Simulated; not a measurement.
# Na2Cl8Mn3, PBEsol: a self-consistent calculation at fixed positions

Program: an electronic-structure code (development build), plane waves with its own PAW datasets. The cell is strained, with displaced atoms. It was generated, and needn't be a real material.

## Input

Lengths are in Å, energies in eV and positions fractional. Keys for the starting density, mixing and convergence are left out.

```yaml
crystal:
  lattice:
    - [7.300216, -0.000277, -0.00602]
    - [-3.650348, 6.321409, -0.003386]
    - [-3.655461, 2.10076, 6.38758]
  atoms:
    - { symbol: Na, position: [0.152941, 0.858669, 0.464463] }
    - { symbol: Na, position: [0.853304, 0.158107, 0.542627] }
    - { symbol: Cl, position: [0.914852, 0.095677, 0.219114] }
    - { symbol: Cl, position: [0.908695, 0.583112, 0.231969] }
    - { symbol: Cl, position: [0.412535, 0.097582, 0.217721] }
    - { symbol: Cl, position: [0.097955, 0.906269, 0.789353] }
    - { symbol: Cl, position: [0.603719, 0.909022, 0.793484] }
    - { symbol: Cl, position: [0.096002, 0.413576, 0.765842] }
    - { symbol: Mn, position: [0.511058, 0.007604, 0.994397], spin: 4.5 }
    - { symbol: Mn, position: [0.002852, 0.505526, 0.986501], spin: -4.5 }
    - { symbol: Mn, position: [0.505096, 0.505547, 0.997625], spin: -4.5 }
    - { symbol: Cl, position: [0.401128, 0.587817, 0.224294] }
    - { symbol: Cl, position: [0.597353, 0.406763, 0.788088] }
kpoints:
  mp_grid: { grid: [3, 3, 3], shift: [0.0, 0.0, 0.5] }
magnetization:
  spin_polarized: true
scf:
  occupations: { method: fermi_dirac }
hamiltonian:
  pseudopotentials: { kind: paw }
  xc: pbesol
total_charge: 1
basis:
  ecutwfc: 420
```

## Result

- Free energy: -23064.4804 eV per cell, -1774.1908 eV per atom (its zero depends on the PAW datasets)
- Energy extrapolated to zero smearing: -23064.3724 eV per cell
- Valence electrons: 118
- k-points at the start of the run: 14
- Spin: collinear
- Total spin moment of the cell: about -4.7 μB

Electrons near each atom are the smooth valence density's integral over a sphere (radii in Å: Na 1.40, Cl 1.28, Mn 1.40). The spheres may overlap, only waves up to 11 Å⁻¹ are summed, and the values aren't ionic charges. The spin moments are the program's own, from other spheres that don't overlap.

| Atom | Electrons | Spin moment, μB |
|---|---|---|
| Na 1 | 8.30 | 0.00 |
| Na 2 | 8.31 | 0.00 |
| Cl 3 | 6.19 | 0.01 |
| Cl 4 | 6.18 | -0.04 |
| Cl 5 | 6.18 | 0.00 |
| Cl 6 | 6.20 | 0.00 |
| Cl 7 | 6.21 | 0.00 |
| Cl 8 | 6.20 | -0.05 |
| Mn 9 | 13.89 | 4.08 |
| Mn 10 | 13.85 | -4.12 |
| Mn 11 | 13.85 | -4.12 |
| Cl 12 | 6.16 | -0.02 |
| Cl 13 | 6.21 | -0.02 |

Long-wave Fourier components of the smooth valence density, as its integral over the cell times exp(-iG·r), in electrons:

| h k l | d, Å | Re | Im |
|---|---|---|---|
| 0 0 1 | 6.387 | 33.7 | 1.81 |
| 0 1 0 | 6.007 | -4.26 | -0.75 |
| 1 -1 -1 | 6.005 | -4.37 | 1.50 |
| 1 0 0 | 5.999 | -3.25 | 0.82 |
| 1 0 -1 | 5.282 | -19.3 | 0.90 |
| 1 -1 0 | 5.276 | -18.1 | -0.02 |
| 0 1 1 | 5.271 | -18.0 | 0.24 |
| 0 1 -1 | 3.821 | -20.8 | 1.20 |
| 1 -1 -2 | 3.819 | -22.3 | 1.22 |
| 1 0 1 | 3.813 | -23.5 | 2.16 |
| 2 -1 -1 | 3.650 | 2.93 | 1.25 |
| 1 -2 -1 | 3.650 | 2.84 | 1.72 |
| 1 1 0 | 3.650 | 3.04 | 0.59 |
| 1 0 -2 | 3.280 | -8.58 | 1.12 |

This state isn't known to be the ground state.
